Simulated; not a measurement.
# Fe2S2, PBE with spin-orbit coupling: a self-consistent calculation at fixed positions

Program: an electronic-structure code (development build), plane waves with its own PAW datasets. The cell is a known structure type with other elements put in, at an estimated volume. It was generated, and needn't be a real material.

## Input

Lengths are in Å, energies in eV and positions fractional. Keys for the starting density, mixing and convergence are left out.

```yaml
crystal:
  lattice:
    - [3.16932, 0.0, 0.0]
    - [-1.58466, 2.744715, 0.0]
    - [0.0, 0.0, 6.204243]
  atoms:
    - { symbol: Fe, position: [0.3333, 0.6667, 0.25], spin: 4, spin_axis: [0.0, 0.0, 1.0] }
    - { symbol: Fe, position: [0.6666, 0.3333, 0.75], spin: -4, spin_axis: [0.0, 0.0, 1.0] }
    - { symbol: S, position: [0.0, 0.0, 0.0] }
    - { symbol: S, position: [0.0, 0.0, 0.5] }
kpoints:
  mp_grid: { grid: [7, 7, 3], shift: [0.0, 0.0, 0.0] }
magnetization:
  noncollinear: true
  spin_orbit: true
scf:
  occupations: { method: fermi_dirac }
hamiltonian:
  pseudopotentials: { kind: paw_fr }
  xc: pbe
basis:
  ecutwfc: 420
```

## Result

- Free energy: -10766.1323 eV per cell, -2691.5331 eV per atom (its zero depends on the PAW datasets)
- Energy extrapolated to zero smearing: -10766.1190 eV per cell
- Valence electrons: 44
- k-points at the start of the run: 56
- Spin: spinor wavefunctions
- Total spin moment of the cell: about (0.0, 0.0, 0.0) μB

Electrons near each atom are the smooth valence density's integral over a sphere (radii in Å: Fe 1.40, S 1.32). The spheres may overlap, only waves up to 11 Å⁻¹ are summed, and the values aren't ionic charges. The spin moments are the program's own, under a smooth weight round each atom that overlaps its neighbours', so an atom can show some of a neighbour's spin and they needn't add up to the total.

| Atom | Electrons | Spin moment (x, y, z), μB |
|---|---|---|
| Fe 1 | 15.72 | 0.00, 0.00, 2.62 |
| Fe 2 | 15.72 | 0.00, 0.00, -2.62 |
| S 3 | 5.60 | 0.00, 0.00, 0.00 |
| S 4 | 5.60 | 0.00, 0.00, 0.00 |

Long-wave Fourier components of the smooth valence density, as its integral over the cell times exp(-iG·r), in electrons:

| h k l | d, Å | Re | Im |
|---|---|---|---|
| 0 0 2 | 3.102 | -17.6 | 0.00 |
| 0 1 0 | 2.745 | -6.38 | 0.00 |
| 1 0 0 | 2.745 | -6.38 | 0.00 |
| 1 -1 0 | 2.745 | -6.38 | 0.00 |
| 0 1 1 | 2.510 | 17.6 | 0.00 |
| 0 1 -1 | 2.510 | -17.6 | 0.00 |
| 1 0 1 | 2.510 | -17.6 | -0.01 |
| 1 0 -1 | 2.510 | 17.6 | 0.01 |
| 1 -1 1 | 2.510 | 17.6 | 0.01 |
| 1 -1 -1 | 2.510 | -17.6 | -0.01 |
| 0 1 2 | 2.056 | 10.5 | 0.00 |
| 0 1 -2 | 2.056 | 10.5 | 0.00 |
| 1 0 2 | 2.056 | 10.5 | 0.00 |
| 1 0 -2 | 2.056 | 10.5 | 0.00 |

This state isn't known to be the ground state.
